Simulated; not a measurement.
# Pt4Tb2, PBE +U: a self-consistent calculation at fixed positions

Program: an electronic-structure code (development build), plane waves with its own PAW datasets. The cell is strained, with displaced atoms. It was generated, and needn't be a real material.

## Input

Lengths are in Å, energies in eV and positions fractional. Keys for the starting density, mixing and convergence are left out.

```yaml
crystal:
  lattice:
    - [-0.089402, 3.795002, 3.758126]
    - [3.809773, -0.09681, 3.765534]
    - [3.794324, 3.786962, -0.081362]
  atoms:
    - { symbol: Pt, position: [0.584087, 0.647079, 0.63306] }
    - { symbol: Pt, position: [0.123581, 0.663369, 0.605535] }
    - { symbol: Pt, position: [0.646804, 0.583486, 0.060966] }
    - { symbol: Pt, position: [0.710576, 0.067464, 0.614419] }
    - { symbol: Tb, position: [0.020268, 0.001574, 0.967628] }
    - { symbol: Tb, position: [0.189948, 0.236764, 0.297281] }
kpoints:
  mp_grid: { grid: [4, 4, 4], shift: [0.0, 0.5, 0.5] }
magnetization:
  spin_polarized: true
scf:
  occupations: { method: fermi_dirac, width: 0.1464 }
hamiltonian:
  pseudopotentials: { kind: paw }
  xc: pbe
  hubbard:
    projectors: all-electron-ortho-atomic
    sites: [{ species: Tb, l: f, u_eff: 4.74 }]
basis:
  ecutwfc: 420
```

## Result

- Free energy: -69981.2746 eV per cell, -11663.5458 eV per atom (its zero depends on the PAW datasets)
- Energy extrapolated to zero smearing: -69981.1547 eV per cell
- Valence electrons: 110
- k-points at the start of the run: 32
- Spin: collinear
- Total spin moment of the cell: about 12.2 μB

Electrons near each atom are the smooth valence density's integral over a sphere (radii in Å: Pt 1.40, Tb 1.40). The spheres may overlap, only waves up to 11 Å⁻¹ are summed, and the values aren't ionic charges. The spin moments are the program's own, from other spheres that don't overlap.

| Atom | Electrons | Spin moment, μB |
|---|---|---|
| Pt 1 | 17.36 | -0.03 |
| Pt 2 | 17.47 | -0.03 |
| Pt 3 | 17.30 | -0.03 |
| Pt 4 | 17.48 | -0.03 |
| Tb 5 | 16.83 | 6.05 |
| Tb 6 | 16.90 | 6.00 |

Long-wave Fourier components of the smooth valence density, as the integral over the cell of the density times exp(-iG·r), in electrons:

| h k l | d, Å | Re | Im |
|---|---|---|---|
| 0 1 0 | 4.467 | 0.59 | 9.97 |
| 1 0 0 | 4.455 | 5.71 | 6.82 |
| 0 0 1 | 4.444 | -8.20 | 12.2 |
| 1 1 1 | 4.319 | -4.19 | -5.23 |
| 0 1 1 | 3.845 | -17.5 | 1.90 |
| 1 0 1 | 3.837 | -8.40 | 1.12 |
| 1 1 0 | 3.801 | 9.82 | -8.23 |
| 1 -1 0 | 2.755 | 23.3 | 7.20 |
| 0 1 -1 | 2.733 | 19.9 | -4.18 |
| 1 0 -1 | 2.730 | 17.4 | 6.77 |
| 1 1 2 | 2.679 | 24.1 | -6.87 |
| 1 2 1 | 2.677 | 17.3 | 4.99 |
| 2 1 1 | 2.669 | 17.0 | 0.43 |
| 1 -1 -1 | 2.341 | 22.0 | 1.92 |

This state isn't known to be the ground state. An open f shell has many self-consistent states, and a run often ends in a higher one.
